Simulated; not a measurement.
# Rh2Mn2, PBE with spin-orbit coupling: a self-consistent calculation at fixed positions

Program: an electronic-structure code (development build), plane waves with its own PAW datasets. The cell is a known structure type with other elements put in, at an estimated volume, with no exact symmetry. It was generated, and needn't be a real material.

## Input

Lengths are in Å, energies in eV and positions fractional. Keys for the starting density, mixing and convergence are left out.

```yaml
crystal:
  lattice:
    - [2.966458, 0.027972, -2.976213]
    - [0.021394, 2.995807, -0.006579]
    - [2.988688, 0.014815, 2.998443]
  atoms:
    - { symbol: Rh, position: [0.932869, 0.515595, 0.494922] }
    - { symbol: Rh, position: [0.460297, 0.473174, 0.054633] }
    - { symbol: Mn, position: [0.967829, 0.0423, 0.009012], spin: 4.13, spin_axis: [0.0, 0.0, 1.0] }
    - { symbol: Mn, position: [0.470155, 0.973497, 0.481738], spin: 4.13, spin_axis: [1.0, 0.0, 0.0] }
kpoints:
  mp_grid: { grid: [4, 6, 4], shift: [0.0, 0.0, 0.0] }
magnetization:
  noncollinear: true
  spin_orbit: true
scf:
  occupations: { method: methfessel_paxton, width: 0.0699 }
hamiltonian:
  pseudopotentials: { kind: paw_fr }
  xc: pbe
basis:
  ecutwfc: 420
```

## Result

The moments were held by a constraint that the input above leaves out: spin_locking {"lock_directions": true}.

- Free energy: -20607.2016 eV per cell, -5151.8004 eV per atom (its zero depends on the PAW datasets)
- Energy extrapolated to zero smearing: -20607.2018 eV per cell
- Valence electrons: 64
- k-points at the start of the run: 96
- Spin: spinor wavefunctions
- Total spin moment of the cell: about (3.7, 0.0, 4.1) μB

Electrons near each atom are the smooth valence density's integral over a sphere (radii in Å: Rh 1.40, Mn 1.40). The spheres may overlap, only waves up to 11 Å⁻¹ are summed, and the values aren't ionic charges. The spin moments are the program's own, under a smooth weight round each atom that overlaps its neighbours', so an atom can show some of a neighbour's spin and they needn't add up to the total.

| Atom | Electrons | Spin moment (x, y, z), μB |
|---|---|---|
| Rh 1 | 16.52 | 0.27, 0.00, 0.32 |
| Rh 2 | 16.58 | 0.26, 0.00, 0.29 |
| Mn 3 | 14.70 | 0.01, 0.00, 3.20 |
| Mn 4 | 14.89 | 2.95, 0.00, 0.01 |

Long-wave Fourier components of the smooth valence density, as its integral over the cell times exp(-iG·r), in electrons:

| h k l | d, Å | Re | Im |
|---|---|---|---|
| 0 0 1 | 4.233 | -0.72 | -7.04 |
| 1 0 0 | 4.202 | -0.78 | 2.35 |
| 0 1 0 | 2.996 | -0.98 | -1.76 |
| 1 0 -1 | 2.987 | 1.64 | -6.66 |
| 1 0 1 | 2.977 | -0.07 | 0.92 |
| 1 1 0 | 2.455 | 0.24 | -2.92 |
| 0 1 1 | 2.453 | 0.00 | -4.45 |
| 0 1 -1 | 2.437 | 0.87 | -7.73 |
| 1 -1 0 | 2.424 | 0.16 | 0.25 |
| 1 1 1 | 2.127 | 29.0 | 5.71 |
| 1 1 -1 | 2.120 | 27.8 | 8.88 |
| 0 0 2 | 2.117 | 28.3 | -3.21 |
| 1 -1 -1 | 2.111 | 27.6 | 9.53 |
| 2 0 0 | 2.101 | 25.5 | 14.7 |
